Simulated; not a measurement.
# GdPd3B, PBE: a self-consistent calculation at fixed positions

Program: an electronic-structure code (development build), plane waves with its own PAW datasets. The cell is strained, with displaced atoms. It was generated, and needn't be a real material.

## Input

Lengths are in Å, energies in eV and positions fractional. Keys for the starting density, mixing and convergence are left out.

```yaml
crystal:
  lattice:
    - [4.172371, -0.039472, 0.043248]
    - [-0.039472, 4.026477, 0.006133]
    - [0.043248, 0.006133, 4.27856]
  atoms:
    - { symbol: Gd, position: [0.98727, 0.018174, 0.013577] }
    - { symbol: Pd, position: [0.000758, 0.477516, 0.502683] }
    - { symbol: Pd, position: [0.495853, 0.979433, 0.48571] }
    - { symbol: Pd, position: [0.506288, 0.493515, 0.992835] }
    - { symbol: B, position: [0.492088, 0.504785, 0.478444] }
kpoints:
  mp_grid: { grid: [4, 5, 4], shift: [0.5, 0.5, 0.0] }
magnetization:
  spin_polarized: true
scf:
  occupations: { method: fermi_dirac }
hamiltonian:
  pseudopotentials: { kind: paw }
  xc: pbe
basis:
  ecutwfc: 420
```

## Result

- Free energy: -30408.8096 eV per cell, -6081.7619 eV per atom (its zero depends on the PAW datasets)
- Energy extrapolated to zero smearing: -30408.7510 eV per cell
- Valence electrons: 75
- k-points at the start of the run: 40
- Spin: collinear
- Total spin moment of the cell: about 7.1 μB

Electrons near each atom are the smooth valence density's integral over a sphere (radii in Å: Gd 1.40, Pd 1.40, B 1.15). The spheres may overlap, only waves up to 11 Å⁻¹ are summed, and the values aren't ionic charges. The spin moments are the program's own, from other spheres that don't overlap.

| Atom | Electrons | Spin moment, μB |
|---|---|---|
| Gd 1 | 15.88 | 6.88 |
| Pd 2 | 17.68 | 0.01 |
| Pd 3 | 17.78 | 0.01 |
| Pd 4 | 17.64 | 0.01 |
| B 5 | 3.50 | 0.00 |

Long-wave Fourier components of the smooth valence density, as its integral over the cell times exp(-iG·r), in electrons:

| h k l | d, Å | Re | Im |
|---|---|---|---|
| 0 0 1 | 4.278 | -3.10 | -1.82 |
| 1 0 0 | 4.171 | -3.13 | 1.08 |
| 0 1 0 | 4.026 | -3.12 | -2.15 |
| 1 0 1 | 3.018 | 0.00 | 1.77 |
| 1 0 -1 | 2.956 | -0.07 | 1.68 |
| 0 1 1 | 2.937 | 0.09 | -3.96 |
| 0 1 -1 | 2.927 | -0.10 | 0.86 |
| 1 -1 0 | 2.925 | 0.03 | 4.03 |
| 1 1 0 | 2.869 | 0.27 | -3.60 |
| 1 -1 1 | 2.428 | 35.9 | -1.33 |
| 1 -1 -1 | 2.401 | 34.9 | -1.87 |
| 1 1 1 | 2.401 | 35.2 | 2.71 |
| 1 1 -1 | 2.365 | 34.8 | 2.14 |
| 0 0 2 | 2.139 | 31.8 | 0.86 |

This state isn't known to be the ground state.
